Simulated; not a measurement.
# C6Mo4Ho4, RPBE: a self-consistent calculation at fixed positions

Program: an electronic-structure code (development build), plane waves with its own PAW datasets. The cell is a slab in vacuum. It was generated, and needn't be a real material.

## Input

Lengths are in Å, energies in eV and positions fractional. Keys for the starting density, mixing and convergence are left out.

```yaml
crystal:
  lattice:
    - [3.421851, 0.0, 0.0]
    - [1.698215, 9.615217, 0.0]
    - [0.0, 0.0, 13.98508]
  atoms:
    - { symbol: C, position: [0.101235, 0.844797, 0.161939] }
    - { symbol: C, position: [0.85695, 0.344257, 0.402284] }
    - { symbol: C, position: [0.654338, 0.642259, 0.070283] }
    - { symbol: C, position: [0.470575, 0.120399, 0.291797] }
    - { symbol: C, position: [0.908417, 0.242692, 0.126805] }
    - { symbol: C, position: [0.651523, 0.758796, 0.348046] }
    - { symbol: Mo, position: [0.621853, 0.719987, 0.200333] }
    - { symbol: Mo, position: [0.417122, 0.205859, 0.430434] }
    - { symbol: Mo, position: [0.169884, 0.761623, 0.033866] }
    - { symbol: Mo, position: [0.853732, 0.255768, 0.252189] }
    - { symbol: Ho, position: [0.48095, 0.05564, 0.128831] }
    - { symbol: Ho, position: [0.257159, 0.536251, 0.355057] }
    - { symbol: Ho, position: [0.306271, 0.42938, 0.107422] }
    - { symbol: Ho, position: [0.0413, 0.919238, 0.334869] }
kpoints:
  mp_grid: { grid: [5, 2, 1], shift: [0.5, 0.5, 0.0] }
magnetization:
  spin_polarized: false
scf:
  occupations: { method: fermi_dirac }
  lower_state_search: "off"
hamiltonian:
  pseudopotentials: { kind: paw }
  xc: rpbe
basis:
  ecutwfc: 420
```

## Result

- Free energy: -66673.4615 eV per cell, -4762.3901 eV per atom (its zero depends on the PAW datasets)
- Energy extrapolated to zero smearing: -66672.0876 eV per cell
- Valence electrons: 164
- k-points at the start of the run: 5
- Spin: not polarised

Electrons near each atom are the smooth valence density's integral over a sphere (radii in Å: C 1.06, Mo 1.40, Ho 1.40). The spheres may overlap, only waves up to 11 Å⁻¹ are summed, and the values aren't ionic charges.

| Atom | Electrons |
|---|---|
| C 1 | 3.92 |
| C 2 | 3.63 |
| C 3 | 3.96 |
| C 4 | 3.81 |
| C 5 | 4.07 |
| C 6 | 3.68 |
| Mo 7 | 13.06 |
| Mo 8 | 12.59 |
| Mo 9 | 12.96 |
| Mo 10 | 13.23 |
| Ho 11 | 19.08 |
| Ho 12 | 18.92 |
| Ho 13 | 18.99 |
| Ho 14 | 19.13 |

Long-wave Fourier components of the smooth valence density, as the integral over the cell of the density times exp(-iG·r), in electrons:

| h k l | d, Å | Re | Im |
|---|---|---|---|
| 0 0 1 | 13.985 | 13.9 | -114 |
| 0 1 0 | 9.615 | 1.18 | -0.57 |
| 0 1 1 | 7.923 | -2.85 | 8.18 |
| 0 1 -1 | 7.923 | 0.67 | 14.9 |
| 0 0 2 | 6.992 | -16.7 | -6.08 |
| 0 1 2 | 5.655 | -11.2 | -1.91 |
| 0 1 -2 | 5.655 | -4.59 | 1.03 |
| 0 2 0 | 4.808 | -1.92 | 1.76 |
| 0 0 3 | 4.662 | 11.5 | -40.9 |
| 0 2 1 | 4.546 | -0.41 | -1.18 |
| 0 2 -1 | 4.546 | -3.97 | 4.63 |
| 0 1 3 | 4.195 | -12.2 | 31.5 |
| 0 1 -3 | 4.195 | 2.08 | 12.6 |
| 0 2 2 | 3.962 | -4.91 | 1.54 |

This state isn't known to be the ground state. Spin polarisation was switched off, and a magnetic state may lie much lower.
